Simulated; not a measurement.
# Si8Sn4, a composed functional: a self-consistent calculation at fixed positions

Program: an electronic-structure code (development build), plane waves with its own PAW datasets. The cell is a known structure type with other elements put in, at an estimated volume. It was generated, and needn't be a real material.

## Input

Lengths are in Å, energies in eV and positions fractional. Keys for the starting density, mixing and convergence are left out.

```yaml
crystal:
  lattice:
    - [5.734839, 0.0, 0.0]
    - [0.0, 5.734839, 0.0]
    - [0.0, 0.0, 5.734839]
  atoms:
    - { symbol: Si, position: [0.38, 0.38, 0.38] }
    - { symbol: Si, position: [0.12, 0.62, 0.88] }
    - { symbol: Si, position: [0.88, 0.12, 0.62] }
    - { symbol: Si, position: [0.62, 0.88, 0.12] }
    - { symbol: Si, position: [0.62, 0.62, 0.62] }
    - { symbol: Si, position: [0.88, 0.38, 0.12] }
    - { symbol: Si, position: [0.12, 0.88, 0.38] }
    - { symbol: Si, position: [0.38, 0.12, 0.88] }
    - { symbol: Sn, position: [0.0, 0.0, 0.0] }
    - { symbol: Sn, position: [0.5, 0.0, 0.5] }
    - { symbol: Sn, position: [0.5, 0.5, 0.0] }
    - { symbol: Sn, position: [0.0, 0.5, 0.5] }
kpoints:
  mp_grid: { grid: [3, 3, 3], shift: [0.0, 0.0, 0.0] }
magnetization:
  spin_polarized: false
scf:
  occupations: { method: fermi_dirac }
  lower_state_search: "off"
hamiltonian:
  pseudopotentials: { kind: paw }
  xc: { exchange: { slater: 0.83, pbe: 0.17 }, correlation: pbesol }
basis:
  ecutwfc: 420
```

## Result

- Free energy: -28283.4525 eV per cell, -2356.9544 eV per atom (its zero depends on the PAW datasets)
- Energy extrapolated to zero smearing: -28283.3637 eV per cell
- Valence electrons: 88
- k-points at the start of the run: 4
- Spin: not polarised

Electrons near each atom are the smooth valence density's integral over a sphere (radii in Å: Si 1.40, Sn 1.40). The spheres may overlap, only waves up to 11 Å⁻¹ are summed, and the values aren't ionic charges.

| Atom | Electrons |
|---|---|
| Si 1 | 3.77 |
| Si 2 | 3.77 |
| Si 3 | 3.77 |
| Si 4 | 3.77 |
| Si 5 | 3.77 |
| Si 6 | 3.77 |
| Si 7 | 3.77 |
| Si 8 | 3.77 |
| Sn 9 | 13.13 |
| Sn 10 | 13.13 |
| Sn 11 | 13.13 |
| Sn 12 | 13.13 |

Long-wave Fourier components of the smooth valence density, as its integral over the cell times exp(-iG·r), in electrons:

| h k l | d, Å | Re | Im |
|---|---|---|---|
| 1 1 1 | 3.311 | 31.0 | 0.00 |
| 1 1 -1 | 3.311 | 31.0 | 0.00 |
| 1 -1 1 | 3.311 | 31.0 | 0.00 |
| 1 -1 -1 | 3.311 | 31.0 | 0.00 |
| 0 0 2 | 2.867 | 31.9 | 0.00 |
| 0 2 0 | 2.867 | 31.9 | 0.00 |
| 2 0 0 | 2.867 | 31.9 | 0.00 |
| 0 2 1 | 2.565 | 3.40 | 0.00 |
| 0 2 -1 | 2.565 | -3.40 | 0.00 |
| 1 0 2 | 2.565 | 3.40 | 0.00 |
| 1 0 -2 | 2.565 | -3.40 | 0.00 |
| 2 1 0 | 2.565 | 3.40 | 0.00 |
| 2 -1 0 | 2.565 | -3.40 | 0.00 |
| 1 1 2 | 2.341 | -1.46 | 0.00 |

This state isn't known to be the ground state.
